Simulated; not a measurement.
# SnClNi2, PBE: a self-consistent calculation at fixed positions

Program: an electronic-structure code (development build), plane waves with its own PAW datasets. The cell is a known structure type with other elements put in, at an estimated volume, with no exact symmetry. It was generated, and needn't be a real material.

## Input

Lengths are in Å, energies in eV and positions fractional. Keys for the starting density, mixing and convergence are left out.

```yaml
crystal:
  lattice:
    - [0.040645, 3.232885, 3.238264]
    - [3.224557, 0.034502, 3.244407]
    - [3.245312, 3.259783, 0.013747]
  atoms:
    - { symbol: Sn, position: [0.013751, 0.014498, 0.98584] }
    - { symbol: Cl, position: [0.488978, 0.506798, 0.486735] }
    - { symbol: Ni, position: [0.273259, 0.220449, 0.25364], spin: 1.61, spin_axis: [0.0, 0.0, 1.0] }
    - { symbol: Ni, position: [0.749428, 0.778485, 0.711538], spin: 1.61, spin_axis: [0.86603, 0.0, -0.5] }
kpoints:
  mp_grid: { grid: [5, 5, 5], shift: [0.0, 0.0, 0.0] }
magnetization:
  noncollinear: true
  spin_orbit: false
scf:
  occupations: { method: fermi_dirac, width: 0.0532 }
hamiltonian:
  pseudopotentials: { kind: paw }
  xc: pbe
basis:
  ecutwfc: 420
```

## Result

The moments were held by a constraint that the input above leaves out: spin_locking {"lock_directions": true}.

- Free energy: -18781.8280 eV per cell, -4695.4570 eV per atom (its zero depends on the PAW datasets)
- Energy extrapolated to zero smearing: -18781.8129 eV per cell
- Valence electrons: 57
- k-points at the start of the run: 63
- Spin: spinor wavefunctions, with every site's spin moment under 0.01 μB

Electrons near each atom are the smooth valence density's integral over a sphere (radii in Å: Sn 1.40, Cl 1.28, Ni 1.38). The spheres may overlap, only waves up to 11 Å⁻¹ are summed, and the values aren't ionic charges.

| Atom | Electrons |
|---|---|
| Sn 1 | 12.27 |
| Cl 2 | 6.15 |
| Ni 3 | 17.26 |
| Ni 4 | 17.26 |

Long-wave Fourier components of the smooth valence density, as its integral over the cell times exp(-iG·r), in electrons:

| h k l | d, Å | Re | Im |
|---|---|---|---|
| 1 1 1 | 3.759 | 5.92 | -1.30 |
| 0 0 1 | 3.738 | 1.22 | 0.05 |
| 0 1 0 | 3.706 | 10.5 | -0.66 |
| 1 0 0 | 3.696 | 2.88 | -0.95 |
| 1 1 0 | 3.234 | -15.6 | 0.46 |
| 1 0 1 | 3.229 | -15.1 | -0.46 |
| 0 1 1 | 3.214 | -15.5 | -3.03 |
| 1 1 2 | 2.300 | 31.1 | 3.88 |
| 2 1 1 | 2.288 | 31.3 | -1.39 |
| 1 2 1 | 2.287 | 31.2 | 0.08 |
| 0 1 -1 | 2.282 | 30.1 | -3.70 |
| 1 0 -1 | 2.273 | 30.8 | -5.25 |
| 1 -1 0 | 2.256 | 30.3 | -1.41 |
| 2 1 2 | 1.959 | -0.98 | -1.14 |
